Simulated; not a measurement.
# AsH2, r2SCAN: a self-consistent calculation at fixed positions

Program: an electronic-structure code (development build), plane waves with its own PAW datasets. The system is an isolated atom, molecule or cluster in a periodic box.

## Input

Lengths are in Å, energies in eV and positions fractional. Keys for the starting density, mixing and convergence are left out.

```yaml
crystal:
  lattice:
    - [10.856351, 0.0, 0.0]
    - [0.0, 11.833939, 0.0]
    - [0.0, 0.0, 11.869837]
  atoms:
    - { symbol: As, position: [0.497801952, 0.494669752, 0.501060438] }
    - { symbol: H, position: [0.458608092, 0.579276975, 0.419450607] }
    - { symbol: H, position: [0.541391908, 0.420723025, 0.580549393] }
kpoints:
  mp_grid: { grid: [1, 1, 1], shift: [0.0, 0.0, 0.0] }
magnetization:
  spin_polarized: false
scf:
  occupations: { method: fermi_dirac, width: 0.0128 }
  lower_state_search: "off"
hamiltonian:
  pseudopotentials: { kind: paw }
  xc: r2scan
basis:
  ecutwfc: 500
```

## Result

- Free energy: -4891.1999 eV per cell, -1630.4000 eV per atom (its zero depends on the PAW datasets)
- Energy extrapolated to zero smearing: -4891.1855 eV per cell
- Valence electrons: 17
- k-points at the start of the run: 1
- Spin: not polarised

Electrons near each atom are the smooth valence density's integral over a sphere (radii in Å: As 1.40, H 0.66). The spheres may overlap, only waves up to 11 Å⁻¹ are summed, and the values aren't ionic charges.

| Atom | Electrons |
|---|---|
| As 1 | 14.36 |
| H 2 | 0.63 |
| H 3 | 0.71 |

Long-wave Fourier components of the smooth valence density, as its integral over the cell times exp(-iG·r), in electrons:

| h k l | d, Å | Re | Im |
|---|---|---|---|
| 0 0 1 | 11.870 | -16.2 | 0.10 |
| 0 1 0 | 11.834 | -16.2 | -0.51 |
| 1 0 0 | 10.856 | -16.2 | -0.21 |
| 0 1 1 | 8.380 | 15.8 | 0.39 |
| 0 1 -1 | 8.380 | 15.3 | 0.59 |
| 1 0 1 | 8.011 | 15.4 | 0.11 |
| 1 0 -1 | 8.011 | 15.7 | 0.30 |
| 1 1 0 | 8.000 | 15.7 | 0.69 |
| 1 -1 0 | 8.000 | 15.4 | -0.28 |
| 1 1 1 | 6.634 | -15.2 | -0.57 |
| 1 1 -1 | 6.634 | -14.9 | -0.76 |
| 1 -1 1 | 6.634 | -14.4 | 0.36 |
| 1 -1 -1 | 6.634 | -15.2 | 0.18 |
| 0 0 2 | 5.935 | 14.3 | -0.18 |

This state isn't known to be the ground state.
